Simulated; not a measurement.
# TlCs2F6Bi, PBE: a self-consistent calculation at fixed positions

Program: an electronic-structure code (development build), plane waves with its own PAW datasets. The cell is strained, with displaced atoms. It was generated, and needn't be a real material.

## Input

Lengths are in Å, energies in eV and positions fractional. Keys for the starting density, mixing and convergence are left out.

```yaml
crystal:
  lattice:
    - [0.108406, 4.836917, 4.898351]
    - [4.99261, 0.016382, 4.990375]
    - [4.95393, 4.890261, 0.055062]
  atoms:
    - { symbol: Tl, position: [0.517692, 0.515167, 0.487462] }
    - { symbol: Cs, position: [0.250546, 0.226396, 0.258787] }
    - { symbol: Cs, position: [0.736662, 0.788453, 0.729054] }
    - { symbol: F, position: [0.738778, 0.246605, 0.226238] }
    - { symbol: F, position: [0.223984, 0.773892, 0.234112] }
    - { symbol: F, position: [0.210455, 0.781184, 0.773576] }
    - { symbol: F, position: [0.786884, 0.225735, 0.754194] }
    - { symbol: F, position: [0.242049, 0.214702, 0.776479] }
    - { symbol: F, position: [0.765695, 0.772101, 0.239586] }
    - { symbol: Bi, position: [0.992246, 0.012523, 0.986673] }
kpoints:
  mp_grid: { grid: [3, 3, 3], shift: [0.5, 0.5, 0.5] }
magnetization:
  spin_polarized: false
scf:
  occupations: { method: fermi_dirac, width: 0.018 }
  lower_state_search: "off"
hamiltonian:
  pseudopotentials: { kind: paw }
  xc: pbe
basis:
  ecutwfc: 420
```

## Result

- Free energy: -40039.9810 eV per cell, -4003.9981 eV per atom (its zero depends on the PAW datasets)
- Energy extrapolated to zero smearing: -40039.9810 eV per cell
- Valence electrons: 88
- k-points at the start of the run: 14
- Spin: not polarised

Electrons near each atom are the smooth valence density's integral over a sphere (radii in Å: Tl 1.40, Cs 1.40, F 0.96, Bi 1.40). The spheres may overlap, only waves up to 11 Å⁻¹ are summed, and the values aren't ionic charges.

| Atom | Electrons |
|---|---|
| Tl 1 | 11.16 |
| Cs 2 | 6.68 |
| Cs 3 | 6.68 |
| F 4 | 6.66 |
| F 5 | 6.66 |
| F 6 | 6.68 |
| F 7 | 6.70 |
| F 8 | 6.67 |
| F 9 | 6.68 |
| Bi 10 | 12.69 |

Long-wave Fourier components of the smooth valence density, as its integral over the cell times exp(-iG·r), in electrons:

| h k l | d, Å | Re | Im |
|---|---|---|---|
| 1 1 1 | 5.722 | 6.23 | 1.97 |
| 0 1 0 | 5.697 | 9.65 | -0.05 |
| 0 0 1 | 5.639 | 4.50 | 0.00 |
| 1 0 0 | 5.557 | 5.59 | 1.74 |
| 0 1 1 | 4.917 | 23.2 | 1.43 |
| 1 1 0 | 4.915 | 23.1 | -1.96 |
| 1 0 1 | 4.855 | 23.0 | 1.31 |
| 1 2 1 | 3.530 | 13.7 | -2.00 |
| 1 1 2 | 3.480 | 13.5 | -0.99 |
| 0 1 -1 | 3.468 | 13.0 | -5.08 |
| 2 1 1 | 3.441 | 12.8 | 3.32 |
| 1 -1 0 | 3.430 | 13.4 | -1.58 |
| 1 0 -1 | 3.425 | 12.9 | -4.68 |
| 1 2 2 | 2.996 | -0.21 | 1.45 |

This state isn't known to be the ground state.
